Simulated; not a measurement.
# Se4InP, a composed functional: a self-consistent calculation at fixed positions

Program: an electronic-structure code (development build), plane waves with its own PAW datasets. The cell is a known structure type with other elements put in, then strained and with its atoms displaced. It was generated, and needn't be a real material.

## Input

Lengths are in Å, energies in eV and positions fractional. Keys for the starting density, mixing and convergence are left out.

```yaml
crystal:
  lattice:
    - [-0.016435, 5.884728, 0.008029]
    - [5.859849, -0.016435, 0.008554]
    - [2.914818, 2.92768, -4.742837]
  atoms:
    - { symbol: Se, position: [0.382331, 0.436614, 0.730344] }
    - { symbol: Se, position: [0.564268, 0.110897, 0.25785] }
    - { symbol: Se, position: [0.889624, 0.819333, 0.743657] }
    - { symbol: Se, position: [0.180023, 0.63076, 0.26078] }
    - { symbol: In, position: [0.999221, 0.993888, 0.005452] }
    - { symbol: P, position: [0.252925, 0.756205, 0.500147] }
kpoints:
  mp_grid: { grid: [4, 4, 4], shift: [0.0, 0.0, 0.0] }
magnetization:
  spin_polarized: false
scf:
  occupations: { method: tetrahedron }
  lower_state_search: "off"
hamiltonian:
  pseudopotentials: { kind: paw }
  xc: { exchange: r2scan, correlation: pbe }
basis:
  ecutwfc: 500
```

## Result

- Free energy: -28283.3592 eV per cell, -4713.8932 eV per atom (its zero depends on the PAW datasets)
- Valence electrons: 82
- k-points at the start of the run: 36
- Spin: not polarised

Electrons near each atom are the smooth valence density's integral over a sphere (radii in Å: Se 1.40, In 1.40, P 1.39). The spheres may overlap, only waves up to 11 Å⁻¹ are summed, and the values aren't ionic charges.

| Atom | Electrons |
|---|---|
| Se 1 | 15.14 |
| Se 2 | 15.22 |
| Se 3 | 15.20 |
| Se 4 | 15.20 |
| In 5 | 11.43 |
| P 6 | 5.45 |

Long-wave Fourier components of the smooth valence density, as its integral over the cell times exp(-iG·r), in electrons:

| h k l | d, Å | Re | Im |
|---|---|---|---|
| 1 0 0 | 5.009 | 3.77 | -10.7 |
| 1 0 1 | 4.997 | 4.71 | 11.5 |
| 0 1 0 | 4.994 | 4.62 | 12.0 |
| 0 1 1 | 4.981 | 5.58 | -11.2 |
| 0 0 1 | 4.751 | 3.01 | -0.41 |
| 1 -1 0 | 4.164 | 5.82 | -1.36 |
| 1 1 1 | 4.141 | 5.41 | 0.06 |
| 1 -1 1 | 3.132 | 10.4 | 41.1 |
| 1 -1 -1 | 3.131 | 7.94 | -42.2 |
| 1 1 0 | 3.128 | 10.5 | 41.5 |
| 1 1 2 | 3.115 | 9.70 | -41.9 |
| 2 0 1 | 2.942 | -28.4 | 1.33 |
| 0 2 1 | 2.930 | -28.7 | -0.40 |
| 1 0 -1 | 2.792 | 12.8 | -3.04 |

This state isn't known to be the ground state.
